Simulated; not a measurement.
# Na2Be2H6, PBE: a self-consistent calculation at fixed positions

Program: an electronic-structure code (development build), plane waves with its own PAW datasets. The cell is strained, with displaced atoms. It was generated, and needn't be a real material.

## Input

Lengths are in Å, energies in eV and positions fractional. Keys for the starting density, mixing and convergence are left out.

```yaml
crystal:
  lattice:
    - [6.537899, 0.006941, -0.001705]
    - [0.003471, 3.26802, -0.002908]
    - [-0.000853, -0.002908, 3.267281]
  atoms:
    - { symbol: Na, position: [0.253476, 0.498034, 0.516269] }
    - { symbol: Na, position: [0.752704, 0.515618, 0.496656] }
    - { symbol: Be, position: [0.004121, 0.998292, 0.00939] }
    - { symbol: Be, position: [0.503999, 0.979495, 0.005552] }
    - { symbol: H, position: [0.003982, 0.008617, 0.493306] }
    - { symbol: H, position: [0.49407, 0.993089, 0.477802] }
    - { symbol: H, position: [0.253266, 0.993738, 0.011645] }
    - { symbol: H, position: [0.75265, 0.007694, 0.985294] }
    - { symbol: H, position: [0.995196, 0.515865, 0.027851] }
    - { symbol: H, position: [0.506222, 0.508491, 0.004166] }
kpoints:
  mp_grid: { grid: [3, 6, 6], shift: [0.5, 0.0, 0.0] }
magnetization:
  spin_polarized: false
scf:
  occupations: { method: fermi_dirac }
  lower_state_search: "off"
hamiltonian:
  pseudopotentials: { kind: paw }
  xc: pbe
basis:
  ecutwfc: 420
```

## Result

- Free energy: -3253.9680 eV per cell, -325.3968 eV per atom (its zero depends on the PAW datasets)
- Energy extrapolated to zero smearing: -3253.9680 eV per cell
- Valence electrons: 28
- k-points at the start of the run: 56
- Spin: not polarised

Electrons near each atom are the smooth valence density's integral over a sphere (radii in Å: Na 1.40, Be 1.31, H 0.66). The spheres may overlap, only waves up to 11 Å⁻¹ are summed, and the values aren't ionic charges.

| Atom | Electrons |
|---|---|
| Na 1 | 8.49 |
| Na 2 | 8.49 |
| Be 3 | 2.24 |
| Be 4 | 2.26 |
| H 5 | 0.72 |
| H 6 | 0.72 |
| H 7 | 0.72 |
| H 8 | 0.72 |
| H 9 | 0.72 |
| H 10 | 0.72 |

Long-wave Fourier components of the smooth valence density, as its integral over the cell times exp(-iG·r), in electrons:

| h k l | d, Å | Re | Im |
|---|---|---|---|
| 1 0 0 | 6.538 | -0.04 | 0.01 |
| 2 0 0 | 3.269 | -10.9 | 0.52 |
| 0 1 0 | 3.268 | -10.8 | 0.83 |
| 0 0 1 | 3.267 | -10.8 | 0.18 |
| 1 1 0 | 2.926 | -0.64 | -0.17 |
| 1 0 -1 | 2.923 | -0.68 | 0.12 |
| 1 0 1 | 2.922 | 0.70 | 0.01 |
| 1 -1 0 | 2.921 | 0.71 | 0.03 |
| 2 1 0 | 2.314 | 10.8 | -0.75 |
| 0 1 -1 | 2.313 | 10.8 | 0.17 |
| 2 0 -1 | 2.312 | 10.8 | 0.31 |
| 2 0 1 | 2.310 | 10.8 | -1.23 |
| 2 -1 0 | 2.309 | 10.8 | -0.07 |
| 0 1 1 | 2.308 | 10.8 | -0.85 |

This state isn't known to be the ground state.
